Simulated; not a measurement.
# Eu3OSn, a composed functional: a self-consistent calculation at fixed positions

Program: an electronic-structure code (development build), plane waves with its own PAW datasets. The cell is a known structure type with other elements put in, then strained and with its atoms displaced. It was generated, and needn't be a real material.

## Input

Lengths are in Å, energies in eV and positions fractional. Keys for the starting density, mixing and convergence are left out.

```yaml
crystal:
  lattice:
    - [5.184131, -0.026433, -0.009957]
    - [-0.026433, 5.243588, -0.084748]
    - [-0.009957, -0.084748, 5.208724]
  atoms:
    - { symbol: Eu, position: [9.1e-05, 0.511448, 0.510674], spin: 7.0 }
    - { symbol: Eu, position: [0.49731, 0.002327, 0.507605], spin: 7.0 }
    - { symbol: Eu, position: [0.517324, 0.497336, 0.005537], spin: 7.0 }
    - { symbol: O, position: [0.490446, 0.489387, 0.50063] }
    - { symbol: Sn, position: [0.013477, 0.993505, 0.000497] }
kpoints:
  mp_grid: { grid: [4, 4, 4], shift: [0, 0, 0] }
magnetization:
  spin_polarized: true
scf:
  occupations: { method: fermi_dirac, width: 0.0188 }
hamiltonian:
  pseudopotentials: { kind: paw }
  xc:
    exchange: pbe
    correlation: pbe
    exx: { coeff: 0.278, omega: 0.32 }
basis:
  ecutwfc: 420
```

## Result

- Free energy: -32908.1990 eV per cell, -6581.6398 eV per atom (its zero depends on the PAW datasets)
- Energy extrapolated to zero smearing: -32908.1986 eV per cell
- Valence electrons: 71
- k-points at the start of the run: 36
- Spin: collinear
- Total spin moment of the cell: about 21.0 μB

Electrons near each atom are the smooth valence density's integral over a sphere (radii in Å: Eu 1.40, O 0.95, Sn 1.40). The spheres may overlap, only waves up to 11 Å⁻¹ are summed, and the values aren't ionic charges. The spin moments are the program's own, from other spheres that don't overlap.

| Atom | Electrons | Spin moment, μB |
|---|---|---|
| Eu 1 | 14.84 | 6.80 |
| Eu 2 | 14.84 | 6.80 |
| Eu 3 | 14.84 | 6.82 |
| O 4 | 5.64 | -0.08 |
| Sn 5 | 12.23 | -0.16 |

Long-wave Fourier components of the smooth valence density, as the integral over the cell of the density times exp(-iG·r), in electrons:

| h k l | d, Å | Re | Im |
|---|---|---|---|
| 0 1 0 | 5.241 | -7.54 | 0.66 |
| 0 0 1 | 5.207 | -7.53 | 1.08 |
| 1 0 0 | 5.184 | -7.52 | -0.08 |
| 0 1 -1 | 3.755 | 3.37 | -0.24 |
| 1 -1 0 | 3.705 | 3.19 | -3.86 |
| 1 0 -1 | 3.681 | 3.30 | 0.36 |
| 1 1 0 | 3.667 | 3.22 | -0.01 |
| 1 0 1 | 3.666 | 3.39 | 1.49 |
| 0 1 1 | 3.635 | 3.16 | 0.03 |
| 1 -1 1 | 3.047 | 33.2 | -2.71 |
| 1 1 -1 | 3.035 | 33.3 | -1.07 |
| 1 -1 -1 | 2.990 | 32.6 | 0.25 |
| 1 1 1 | 2.963 | 32.4 | -3.95 |
| 0 2 0 | 2.621 | 37.1 | -0.06 |

This state isn't known to be the ground state.
